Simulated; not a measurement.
# Li2Rb2Sm2, r2SCAN +U with spin-orbit coupling: a self-consistent calculation at fixed positions

Program: an electronic-structure code (development build), plane waves with its own PAW datasets. The cell is a known structure type with other elements put in, at an estimated volume. It was generated, and needn't be a real material.

## Input

Lengths are in Å, energies in eV and positions fractional. Keys for the starting density, mixing and convergence are left out.

```yaml
crystal:
  lattice:
    - [4.736735, 0.0, 0.0]
    - [0.0, 4.736735, 0.0]
    - [0.0, 0.0, 8.471258]
  atoms:
    - { symbol: Li, position: [0.0, 0.5, 0.178] }
    - { symbol: Li, position: [0.5, 0.0, 0.822] }
    - { symbol: Rb, position: [0.0, 0.5, 0.646] }
    - { symbol: Rb, position: [0.5, 0.0, 0.354] }
    - { symbol: Sm, position: [0.0, 0.0, 0.0] }
    - { symbol: Sm, position: [0.5, 0.5, 0.0] }
kpoints:
  mp_grid: { grid: [4, 4, 2], shift: [0.0, 0.0, 0.5] }
magnetization:
  noncollinear: true
  spin_orbit: true
scf:
  occupations: { method: fermi_dirac }
hamiltonian:
  pseudopotentials: { kind: paw_fr }
  xc: r2scan
  hubbard:
    projectors: all-electron-ortho-atomic
    sites: [{ species: Sm, l: f, u: 6.19, j: 0.9 }]
basis:
  ecutwfc: 500
```

## Result

- Free energy: -23429.0215 eV per cell, -3904.8369 eV per atom (its zero depends on the PAW datasets)
- Energy extrapolated to zero smearing: -23428.9612 eV per cell
- Valence electrons: 56
- k-points at the start of the run: 6
- Spin: spinor wavefunctions, with every site's spin moment under 0.01 μB

Electrons near each atom are the smooth valence density's integral over a sphere (radii in Å: Li 1.40, Rb 1.40, Sm 1.40). The spheres may overlap, only waves up to 11 Å⁻¹ are summed, and the values aren't ionic charges.

| Atom | Electrons |
|---|---|
| Li 1 | 2.85 |
| Li 2 | 2.85 |
| Rb 3 | 7.49 |
| Rb 4 | 7.49 |
| Sm 5 | 13.98 |
| Sm 6 | 13.98 |

Eigenvalues of the Hubbard occupation matrices (spin and orbital together):

- Sm 5 4f: 0.00 0.00 0.00 0.00 0.00 0.00 0.00 0.00 0.97 0.97 0.98 0.98 0.98 0.98
- Sm 6 4f: 0.00 0.00 0.00 0.00 0.00 0.00 0.00 0.00 0.97 0.97 0.98 0.98 0.98 0.98

Long-wave Fourier components of the smooth valence density, as its integral over the cell times exp(-iG·r), in electrons:

| h k l | d, Å | Re | Im |
|---|---|---|---|
| 0 0 1 | 8.471 | 22.0 | 0.00 |
| 0 0 2 | 4.236 | 17.0 | 0.00 |
| 0 1 1 | 4.134 | 0.00 | -5.05 |
| 0 1 -1 | 4.134 | 0.00 | 5.05 |
| 1 0 1 | 4.134 | 0.00 | 5.05 |
| 1 0 -1 | 4.134 | 0.00 | -5.05 |
| 1 1 0 | 3.349 | 5.77 | 0.00 |
| 1 -1 0 | 3.349 | 5.77 | 0.00 |
| 0 1 2 | 3.157 | 0.00 | 11.5 |
| 0 1 -2 | 3.157 | 0.00 | -11.5 |
| 1 0 2 | 3.157 | 0.00 | -11.5 |
| 1 0 -2 | 3.157 | 0.00 | 11.5 |
| 1 1 1 | 3.115 | 21.8 | 0.00 |
| 1 1 -1 | 3.115 | 21.8 | 0.00 |

This state isn't known to be the ground state. An open f shell has many self-consistent states, and a run often ends in a higher one.
